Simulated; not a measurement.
# Pd3Tm, a composed functional: a self-consistent calculation at fixed positions

Program: an electronic-structure code (development build), plane waves with its own PAW datasets. The cell matches entry 1537931 of the Crystallography Open Database, at 1.038 times its volume per atom.

## Input

Lengths are in Å, energies in eV and positions fractional. Keys for the starting density, mixing and convergence are left out.

```yaml
crystal:
  lattice:
    - [4.09404096, 0.0, 0.0]
    - [0.0, 4.09404096, 0.0]
    - [0.0, 0.0, 4.09404096]
  atoms:
    - { symbol: Pd, position: [0.0, 0.5, 0.5], spin: 1.0 }
    - { symbol: Pd, position: [0.5, 0.0, 0.5], spin: -1.0 }
    - { symbol: Pd, position: [0.5, 0.5, 0.0], spin: 1.0 }
    - { symbol: Tm, position: [0.0, 0.0, 0.0], spin: -2.0 }
kpoints:
  mp_grid: { grid: [5, 5, 5], shift: [0, 0, 0] }
magnetization:
  spin_polarized: true
scf:
  occupations: { method: gaussian, width: 0.0576 }
hamiltonian:
  pseudopotentials: { kind: paw }
  xc: { preset: r2scan0, exx: 0.19 }
basis:
  ecutwfc: 500
```

## Result

- Free energy: -33877.6093 eV per cell, -8469.4023 eV per atom (its zero depends on the PAW datasets)
- Energy extrapolated to zero smearing: -33877.6092 eV per cell
- Valence electrons: 77
- k-points at the start of the run: 18
- Spin: collinear
- Total spin moment of the cell: about -2.1 μB

Electrons near each atom are the smooth valence density's integral over a sphere (radii in Å: Pd 1.40, Tm 1.40). The spheres may overlap, only waves up to 11 Å⁻¹ are summed, and the values aren't ionic charges. The spin moments are the program's own, from other spheres that don't overlap.

| Atom | Electrons | Spin moment, μB |
|---|---|---|
| Pd 1 | 17.40 | 0.00 |
| Pd 2 | 17.40 | -0.01 |
| Pd 3 | 17.40 | 0.00 |
| Tm 4 | 20.77 | -2.01 |

Long-wave Fourier components of the smooth valence density, as its integral over the cell times exp(-iG·r), in electrons:

| h k l | d, Å | Re | Im |
|---|---|---|---|
| 0 0 1 | 4.094 | 3.87 | 0.00 |
| 0 1 0 | 4.094 | 3.86 | 0.00 |
| 1 0 0 | 4.094 | 3.87 | 0.00 |
| 0 1 1 | 2.895 | 3.85 | 0.00 |
| 0 1 -1 | 2.895 | 3.85 | 0.00 |
| 1 0 1 | 2.895 | 3.85 | 0.00 |
| 1 0 -1 | 2.895 | 3.85 | 0.00 |
| 1 1 0 | 2.895 | 3.85 | 0.00 |
| 1 -1 0 | 2.895 | 3.84 | 0.00 |
| 1 1 1 | 2.364 | 41.0 | 0.00 |
| 1 1 -1 | 2.364 | 41.0 | 0.00 |
| 1 -1 1 | 2.364 | 41.0 | 0.00 |
| 1 -1 -1 | 2.364 | 41.1 | 0.00 |
| 0 0 2 | 2.047 | 34.7 | 0.00 |

This state isn't known to be the ground state. A hybrid can settle in a wrong state on a partly filled d or f shell, so these values are doubtful.
